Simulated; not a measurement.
# Lu4I4O4, a composed functional: a self-consistent calculation at fixed positions

Program: an electronic-structure code (development build), plane waves with its own PAW datasets. The cell is a known structure type with other elements put in, at an estimated volume, with no exact symmetry. It was generated, and needn't be a real material.

## Input

Lengths are in Å, energies in eV and positions fractional. Keys for the starting density, mixing and convergence are left out.

```yaml
crystal:
  lattice:
    - [7.98834563, 0.00061187, -0.04433391]
    - [0.00030593, 3.89959996, -0.0395485]
    - [-0.05279054, -0.09418452, 9.1193711]
  atoms:
    - { symbol: Lu, position: [0.362682, 0.743067, 0.399484] }
    - { symbol: Lu, position: [0.867644, 0.788497, 0.369824] }
    - { symbol: Lu, position: [0.134293, 0.265273, 0.60743] }
    - { symbol: Lu, position: [0.630212, 0.256874, 0.61577] }
    - { symbol: I, position: [0.129484, 0.321035, 0.171106] }
    - { symbol: I, position: [0.62934, 0.2619, 0.161496] }
    - { symbol: I, position: [0.356896, 0.792881, 0.820109] }
    - { symbol: I, position: [0.88265, 0.755964, 0.822015] }
    - { symbol: O, position: [0.378133, 0.191729, 0.505258] }
    - { symbol: O, position: [0.891336, 0.234857, 0.483365] }
    - { symbol: O, position: [0.130166, 0.746401, 0.458472] }
    - { symbol: O, position: [0.609195, 0.732715, 0.512643] }
kpoints:
  mp_grid: { grid: [3, 5, 2], shift: [0.5, 0.5, 0.5] }
magnetization:
  spin_polarized: false
scf:
  occupations: { method: fermi_dirac }
  lower_state_search: "off"
hamiltonian:
  pseudopotentials: { kind: paw }
  xc: { exchange: { rpw86: 0.71, b88: 0.29 }, correlation: lda }
basis:
  ecutwfc: 420
```

## Result

- Free energy: -92310.3947 eV per cell, -7692.5329 eV per atom (its zero depends on the PAW datasets)
- Energy extrapolated to zero smearing: -92310.3947 eV per cell
- Valence electrons: 192
- k-points at the start of the run: 15
- Spin: not polarised

Electrons near each atom are the smooth valence density's integral over a sphere (radii in Å: Lu 1.40, I 1.40, O 0.95). The spheres may overlap, only waves up to 11 Å⁻¹ are summed, and the values aren't ionic charges.

| Atom | Electrons |
|---|---|
| Lu 1 | 23.40 |
| Lu 2 | 22.97 |
| Lu 3 | 22.89 |
| Lu 4 | 22.93 |
| I 5 | 15.20 |
| I 6 | 15.17 |
| I 7 | 15.18 |
| I 8 | 15.17 |
| O 9 | 5.87 |
| O 10 | 5.81 |
| O 11 | 5.85 |
| O 12 | 5.82 |

Long-wave Fourier components of the smooth valence density, as its integral over the cell times exp(-iG·r), in electrons:

| h k l | d, Å | Re | Im |
|---|---|---|---|
| 0 0 1 | 9.117 | -64.7 | -1.09 |
| 1 0 0 | 7.988 | 1.74 | -3.58 |
| 1 0 -1 | 6.042 | 0.04 | 7.98 |
| 1 0 1 | 5.975 | 3.84 | -0.02 |
| 0 0 2 | 4.559 | 2.82 | -0.14 |
| 2 0 0 | 3.994 | -9.51 | -0.47 |
| 1 0 -2 | 3.979 | -8.47 | -12.4 |
| 1 0 2 | 3.940 | -3.11 | 1.44 |
| 0 1 0 | 3.899 | 0.25 | 0.69 |
| 2 0 -1 | 3.674 | -3.99 | -1.82 |
| 2 0 1 | 3.643 | 10.0 | -0.62 |
| 0 1 -1 | 3.612 | -12.5 | -4.53 |
| 0 1 1 | 3.559 | 5.81 | 3.47 |
| 1 -1 0 | 3.504 | -4.74 | 2.50 |

This state isn't known to be the ground state.
